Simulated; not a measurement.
# O8H2C4, r2SCAN: a self-consistent calculation at fixed positions

Program: an electronic-structure code (development build), plane waves with its own PAW datasets. The cell is a known structure type with other elements put in, then strained and with its atoms displaced. It was generated, and needn't be a real material.

## Input

Lengths are in Å, energies in eV and positions fractional. Keys for the starting density, mixing and convergence are left out.

```yaml
crystal:
  lattice:
    - [-0.101536, 4.499109, 0.006679]
    - [4.586064, -2.352588, 0.01669]
    - [2.400757, -0.062476, -5.013451]
  atoms:
    - { symbol: O, position: [0.333511, 0.666865, 0.612833] }
    - { symbol: O, position: [0.646522, 0.314814, 0.375825] }
    - { symbol: H, position: [0.173668, 0.355334, 0.776575] }
    - { symbol: H, position: [0.817001, 0.648147, 0.217257] }
    - { symbol: O, position: [0.078813, 0.169976, 0.653588] }
    - { symbol: O, position: [0.923077, 0.841852, 0.34307] }
    - { symbol: O, position: [0.384025, 0.284923, 0.927013] }
    - { symbol: O, position: [0.09464, 0.715481, 0.080011] }
    - { symbol: O, position: [0.625786, 0.70789, 0.0794] }
    - { symbol: O, position: [0.91396, 0.288624, 0.919985] }
    - { symbol: C, position: [0.842747, 0.694342, 0.74207] }
    - { symbol: C, position: [0.145978, 0.317174, 0.262393] }
    - { symbol: C, position: [0.503551, 0.013115, 0.776194] }
    - { symbol: C, position: [0.50172, 0.98082, 0.24816] }
kpoints:
  mp_grid: { grid: [5, 5, 4], shift: [0.0, 0.0, 0.0] }
magnetization:
  spin_polarized: false
scf:
  occupations: { method: fermi_dirac, width: 0.1307 }
  lower_state_search: "off"
hamiltonian:
  pseudopotentials: { kind: paw }
  xc: r2scan
basis:
  ecutwfc: 500
```

## Result

- Free energy: -5534.4496 eV per cell, -395.3178 eV per atom (its zero depends on the PAW datasets)
- Energy extrapolated to zero smearing: -5534.2166 eV per cell
- Valence electrons: 66
- k-points at the start of the run: 51
- Spin: not polarised

Electrons near each atom are the smooth valence density's integral over a sphere (radii in Å: O 0.95, H 0.66, C 1.06). The spheres may overlap, only waves up to 11 Å⁻¹ are summed, and the values aren't ionic charges.

| Atom | Electrons |
|---|---|
| O 1 | 5.45 |
| O 2 | 5.43 |
| H 3 | 0.87 |
| H 4 | 0.87 |
| O 5 | 5.45 |
| O 6 | 5.43 |
| O 7 | 5.43 |
| O 8 | 5.46 |
| O 9 | 5.49 |
| O 10 | 5.46 |
| C 11 | 2.90 |
| C 12 | 2.92 |
| C 13 | 2.90 |
| C 14 | 2.95 |

Long-wave Fourier components of the smooth valence density, as its integral over the cell times exp(-iG·r), in electrons:

| h k l | d, Å | Re | Im |
|---|---|---|---|
| 0 0 1 | 5.024 | 5.36 | -0.56 |
| 0 1 1 | 4.165 | 3.63 | -0.22 |
| 0 1 0 | 4.097 | -1.53 | -0.29 |
| 1 -1 0 | 4.009 | 2.98 | 0.30 |
| 1 0 0 | 3.877 | 2.76 | -0.19 |
| 1 -1 -1 | 3.518 | 6.57 | -0.75 |
| 1 0 1 | 3.417 | 6.20 | 0.93 |
| 1 -1 1 | 2.852 | -6.95 | -0.76 |
| 1 0 -1 | 2.810 | -6.55 | 0.07 |
| 0 1 2 | 2.722 | 8.97 | 1.18 |
| 0 1 -1 | 2.666 | -8.69 | 0.35 |
| 1 -2 -1 | 2.547 | -1.68 | 0.47 |
| 0 0 2 | 2.512 | -0.61 | 0.24 |
| 1 1 1 | 2.443 | -0.96 | -0.93 |

This state isn't known to be the ground state.
